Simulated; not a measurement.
# F6Na4C2, a composed functional: a self-consistent calculation at fixed positions

Program: an electronic-structure code (development build), plane waves with its own PAW datasets. The cell is a known structure type with other elements put in, then strained and with its atoms displaced. It was generated, and needn't be a real material.

## Input

Lengths are in Å, energies in eV and positions fractional. Keys for the starting density, mixing and convergence are left out.

```yaml
crystal:
  lattice:
    - [5.27908, 0.026466, -0.064099]
    - [2.616408, -4.522732, -0.010676]
    - [0.851698, 0.033905, -6.423077]
  atoms:
    - { symbol: F, position: [0.180254, 0.60992, 0.247084] }
    - { symbol: F, position: [0.788774, 0.411108, 0.761204] }
    - { symbol: Na, position: [0.3169, 0.336899, 0.754591] }
    - { symbol: Na, position: [0.666958, 0.663514, 0.249877] }
    - { symbol: F, position: [0.556362, 0.214936, 0.290445] }
    - { symbol: F, position: [0.216338, 0.216629, 0.210154] }
    - { symbol: F, position: [0.409582, 0.77801, 0.710893] }
    - { symbol: F, position: [0.786846, 0.783734, 0.801049] }
    - { symbol: Na, position: [0.986296, 0.013173, 0.49314] }
    - { symbol: Na, position: [0.002674, 0.002363, 0.004298] }
    - { symbol: C, position: [0.330987, 0.334148, 0.248405] }
    - { symbol: C, position: [0.674924, 0.649877, 0.757623] }
kpoints:
  mp_grid: { grid: [4, 4, 3], shift: [0.5, 0.5, 0.0] }
magnetization:
  spin_polarized: false
scf:
  occupations: { method: fermi_dirac }
  lower_state_search: "off"
hamiltonian:
  pseudopotentials: { kind: paw }
  xc: { exchange: r2scan, correlation: pbe }
basis:
  ecutwfc: 500
```

## Result

- Free energy: -11292.6094 eV per cell, -941.0508 eV per atom (its zero depends on the PAW datasets)
- Energy extrapolated to zero smearing: -11292.4823 eV per cell
- Valence electrons: 86
- k-points at the start of the run: 24
- Spin: not polarised

Electrons near each atom are the smooth valence density's integral over a sphere (radii in Å: F 0.96, Na 1.40, C 1.06). The spheres may overlap, only waves up to 11 Å⁻¹ are summed, and the values aren't ionic charges.

| Atom | Electrons |
|---|---|
| F 1 | 7.06 |
| F 2 | 7.32 |
| Na 3 | 8.33 |
| Na 4 | 8.34 |
| F 5 | 7.28 |
| F 6 | 7.27 |
| F 7 | 7.00 |
| F 8 | 7.14 |
| Na 9 | 8.31 |
| Na 10 | 8.33 |
| C 11 | 8.58 |
| C 12 | 8.04 |

Long-wave Fourier components of the smooth valence density, as its integral over the cell times exp(-iG·r), in electrons:

| h k l | d, Å | Re | Im |
|---|---|---|---|
| 0 0 1 | 6.412 | 1.45 | -0.67 |
| 1 0 0 | 4.545 | 1.13 | -0.59 |
| 0 1 0 | 4.536 | -1.17 | -0.05 |
| 1 1 0 | 4.510 | -0.36 | -0.10 |
| 1 0 1 | 3.957 | -5.73 | -0.23 |
| 1 1 1 | 3.915 | 6.37 | 0.56 |
| 0 1 -1 | 3.719 | 6.80 | 1.97 |
| 0 1 1 | 3.687 | -7.72 | -0.76 |
| 1 0 -1 | 3.500 | 11.2 | 0.33 |
| 1 1 -1 | 3.498 | -12.7 | -1.24 |
| 0 0 2 | 3.206 | -33.8 | 1.98 |
| 1 0 2 | 2.796 | 14.7 | 1.78 |
| 1 1 2 | 2.774 | 17.6 | -1.10 |
| 0 1 -2 | 2.630 | 25.2 | -0.56 |

This state isn't known to be the ground state.
